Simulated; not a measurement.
# K2OsO2P4, PBE: a self-consistent calculation at fixed positions

Program: an electronic-structure code (development build), plane waves with its own PAW datasets. The cell is a known structure type with other elements put in, then strained and with its atoms displaced. It was generated, and needn't be a real material.

## Input

Lengths are in Å, energies in eV and positions fractional. Keys for the starting density, mixing and convergence are left out.

```yaml
crystal:
  lattice:
    - [-3.26459, 3.256419, 4.077999]
    - [3.251907, -3.264136, 4.074032]
    - [3.275361, 3.274908, -4.084164]
  atoms:
    - { symbol: K, position: [0.73345, 0.266149, 0.509455] }
    - { symbol: K, position: [0.262511, 0.755208, 0.506213] }
    - { symbol: Os, position: [0.985122, 0.967386, 0.98229] }
    - { symbol: O, position: [0.199203, 0.220151, 0.008061] }
    - { symbol: O, position: [0.794582, 0.777965, 0.010913] }
    - { symbol: P, position: [0.23914, 0.244204, 0.489721] }
    - { symbol: P, position: [0.239851, 0.758375, 0.003583] }
    - { symbol: P, position: [0.759965, 0.76289, 0.533947] }
    - { symbol: P, position: [0.762112, 0.239024, 0.001567] }
kpoints:
  mp_grid: { grid: [4, 4, 4], shift: [0.0, 0.5, 0.5] }
magnetization:
  spin_polarized: false
scf:
  occupations: { method: fermi_dirac }
  lower_state_search: "off"
hamiltonian:
  pseudopotentials: { kind: paw }
  xc: pbe
basis:
  ecutwfc: 420
```

## Result

- Free energy: -18608.2576 eV per cell, -2067.5842 eV per atom (its zero depends on the PAW datasets)
- Energy extrapolated to zero smearing: -18608.1042 eV per cell
- Valence electrons: 66
- k-points at the start of the run: 32
- Spin: not polarised

Electrons near each atom are the smooth valence density's integral over a sphere (radii in Å: K 1.40, Os 1.40, O 0.95, P 1.39). The spheres may overlap, only waves up to 11 Å⁻¹ are summed, and the values aren't ionic charges.

| Atom | Electrons |
|---|---|
| K 1 | 7.95 |
| K 2 | 7.95 |
| Os 3 | 16.76 |
| O 4 | 5.60 |
| O 5 | 5.78 |
| P 6 | 4.26 |
| P 7 | 4.58 |
| P 8 | 4.75 |
| P 9 | 4.33 |

Long-wave Fourier components of the smooth valence density, as its integral over the cell times exp(-iG·r), in electrons:

| h k l | d, Å | Re | Im |
|---|---|---|---|
| 1 0 -1 | 5.103 | 18.3 | 0.09 |
| 0 1 -1 | 5.102 | 15.8 | 1.33 |
| 1 0 0 | 5.092 | 15.5 | 1.21 |
| 0 1 0 | 5.088 | 14.7 | 2.65 |
| 0 0 1 | 4.625 | 9.36 | 1.77 |
| 1 -1 0 | 4.609 | 9.42 | -2.03 |
| 1 1 -1 | 4.076 | 0.89 | 1.81 |
| 1 -1 1 | 3.266 | 21.5 | 0.25 |
| 1 -1 -1 | 3.264 | 21.1 | -0.56 |
| 1 1 -2 | 3.063 | 11.5 | -0.41 |
| 2 0 -1 | 3.055 | 11.7 | 0.93 |
| 1 1 0 | 3.053 | 11.0 | 2.06 |
| 0 2 -1 | 3.052 | 10.6 | 1.27 |
| 0 1 -2 | 2.755 | 8.78 | -0.10 |

This state isn't known to be the ground state.
